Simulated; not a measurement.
# Er2As4Cu2, PBE: a self-consistent calculation at fixed positions

Program: an electronic-structure code (development build), plane waves with its own PAW datasets. The cell matches entry 8100827 of the Crystallography Open Database, at 1.032 times its volume per atom.

## Input

Lengths are in Å, energies in eV and positions fractional. Keys for the starting density, mixing and convergence are left out.

```yaml
crystal:
  lattice:
    - [3.90533577, 0.0, 0.0]
    - [0.0, 3.90533577, 0.0]
    - [0.0, 0.0, 9.90429526]
  atoms:
    - { symbol: Er, position: [0.25, 0.25, 0.23673] }
    - { symbol: Er, position: [0.75, 0.75, 0.76327] }
    - { symbol: As, position: [0.75, 0.25, 0.0] }
    - { symbol: As, position: [0.25, 0.75, 0.0] }
    - { symbol: As, position: [0.75, 0.75, 0.33681] }
    - { symbol: As, position: [0.25, 0.25, 0.66319] }
    - { symbol: Cu, position: [0.75, 0.25, 0.5] }
    - { symbol: Cu, position: [0.25, 0.75, 0.5] }
kpoints:
  mp_grid: { grid: [5, 5, 2], shift: [0.0, 0.0, 0.0] }
magnetization:
  spin_polarized: true
scf:
  occupations: { method: fermi_dirac }
hamiltonian:
  pseudopotentials: { kind: paw }
  xc: pbe
basis:
  ecutwfc: 420
```

## Result

- Free energy: -56855.3904 eV per cell, -7106.9238 eV per atom (its zero depends on the PAW datasets)
- Energy extrapolated to zero smearing: -56855.2676 eV per cell
- Valence electrons: 142
- k-points at the start of the run: 26 (the crystal's symmetry wasn't imposed)
- Spin: collinear
- Total spin moment of the cell: about 0.0 μB

Electrons near each atom are the smooth valence density's integral over a sphere (radii in Å: Er 1.40, As 1.40, Cu 1.40). The spheres may overlap, only waves up to 11 Å⁻¹ are summed, and the values aren't ionic charges. The spin moments are the program's own, from other spheres that don't overlap.

| Atom | Electrons | Spin moment, μB |
|---|---|---|
| Er 1 | 19.93 | -2.62 |
| Er 2 | 19.93 | 2.61 |
| As 3 | 14.00 | -0.02 |
| As 4 | 14.00 | 0.02 |
| As 5 | 14.30 | -0.01 |
| As 6 | 14.30 | 0.01 |
| Cu 7 | 18.64 | 0.00 |
| Cu 8 | 18.64 | 0.00 |

Long-wave Fourier components of the smooth valence density, as its integral over the cell times exp(-iG·r), in electrons:

| h k l | d, Å | Re | Im |
|---|---|---|---|
| 0 0 1 | 9.904 | -19.6 | 0.00 |
| 0 0 2 | 4.952 | 11.5 | 0.00 |
| 0 1 1 | 3.633 | -12.9 | 0.00 |
| 0 1 -1 | 3.633 | 12.9 | 0.00 |
| 1 0 1 | 3.633 | -12.9 | 0.00 |
| 1 0 -1 | 3.633 | 12.9 | 0.00 |
| 0 0 3 | 3.301 | 4.56 | 0.00 |
| 0 1 2 | 3.067 | -23.0 | 0.00 |
| 0 1 -2 | 3.067 | 23.0 | 0.00 |
| 1 0 2 | 3.067 | -23.0 | 0.00 |
| 1 0 -2 | 3.067 | 23.0 | 0.00 |
| 1 1 0 | 2.761 | 0.73 | 0.00 |
| 1 -1 0 | 2.761 | -0.73 | 0.00 |
| 1 1 1 | 2.660 | -1.59 | 0.00 |

This state isn't known to be the ground state. An open f shell has many self-consistent states, and a run often ends in a higher one.
